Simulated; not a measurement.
# LaCo5, PBE: a self-consistent calculation at fixed positions

Program: an electronic-structure code (development build), plane waves with its own PAW datasets. The cell is a known structure type with other elements put in, at an estimated volume. It was generated, and needn't be a real material.

## Input

Lengths are in Å, energies in eV and positions fractional. Keys for the starting density, mixing and convergence are left out.

```yaml
crystal:
  lattice:
    - [2.527213, 4.377258, 0.0]
    - [-2.527213, 4.377258, 0.0]
    - [0.0, 0.0, 3.992454]
  atoms:
    - { symbol: La, position: [0.0, 0.0, 0.0] }
    - { symbol: Co, position: [0.5, 0.5, 0.5] }
    - { symbol: Co, position: [0.5, 0.0, 0.5] }
    - { symbol: Co, position: [0.0, 0.5, 0.5] }
    - { symbol: Co, position: [0.3333, 0.3334, 0.0] }
    - { symbol: Co, position: [0.6666, 0.6667, 0.0] }
kpoints:
  mp_grid: { grid: [4, 4, 5], shift: [0.0, 0.0, 0.0] }
magnetization:
  spin_polarized: false
scf:
  occupations: { method: fermi_dirac }
  lower_state_search: "off"
hamiltonian:
  pseudopotentials: { kind: paw }
  xc: pbe
basis:
  ecutwfc: 420
```

## Result

- Free energy: -31880.2880 eV per cell, -5313.3813 eV per atom (its zero depends on the PAW datasets)
- Energy extrapolated to zero smearing: -31880.0346 eV per cell
- Valence electrons: 96
- k-points at the start of the run: 21
- Spin: not polarised

Electrons near each atom are the smooth valence density's integral over a sphere (radii in Å: La 1.40, Co 1.39). The spheres may overlap, only waves up to 11 Å⁻¹ are summed, and the values aren't ionic charges.

| Atom | Electrons |
|---|---|
| La 1 | 8.39 |
| Co 2 | 16.85 |
| Co 3 | 16.86 |
| Co 4 | 16.86 |
| Co 5 | 16.87 |
| Co 6 | 16.87 |

Long-wave Fourier components of the smooth valence density, as its integral over the cell times exp(-iG·r), in electrons:

| h k l | d, Å | Re | Im |
|---|---|---|---|
| 0 1 0 | 4.377 | -22.6 | 0.00 |
| 1 0 0 | 4.377 | -22.6 | 0.00 |
| 1 1 0 | 4.377 | -22.6 | 0.00 |
| 0 0 1 | 3.993 | -8.14 | 0.00 |
| 0 1 1 | 2.950 | 3.90 | 0.00 |
| 0 1 -1 | 2.950 | 3.90 | 0.00 |
| 1 0 1 | 2.950 | 3.90 | 0.00 |
| 1 0 -1 | 2.950 | 3.90 | 0.00 |
| 1 1 1 | 2.950 | 3.90 | 0.00 |
| 1 1 -1 | 2.950 | 3.90 | 0.00 |
| 1 -1 0 | 2.527 | 14.1 | 0.01 |
| 1 2 0 | 2.527 | 14.1 | -0.01 |
| 2 1 0 | 2.527 | 14.1 | 0.01 |
| 0 2 0 | 2.189 | 22.4 | 0.01 |

This state isn't known to be the ground state.
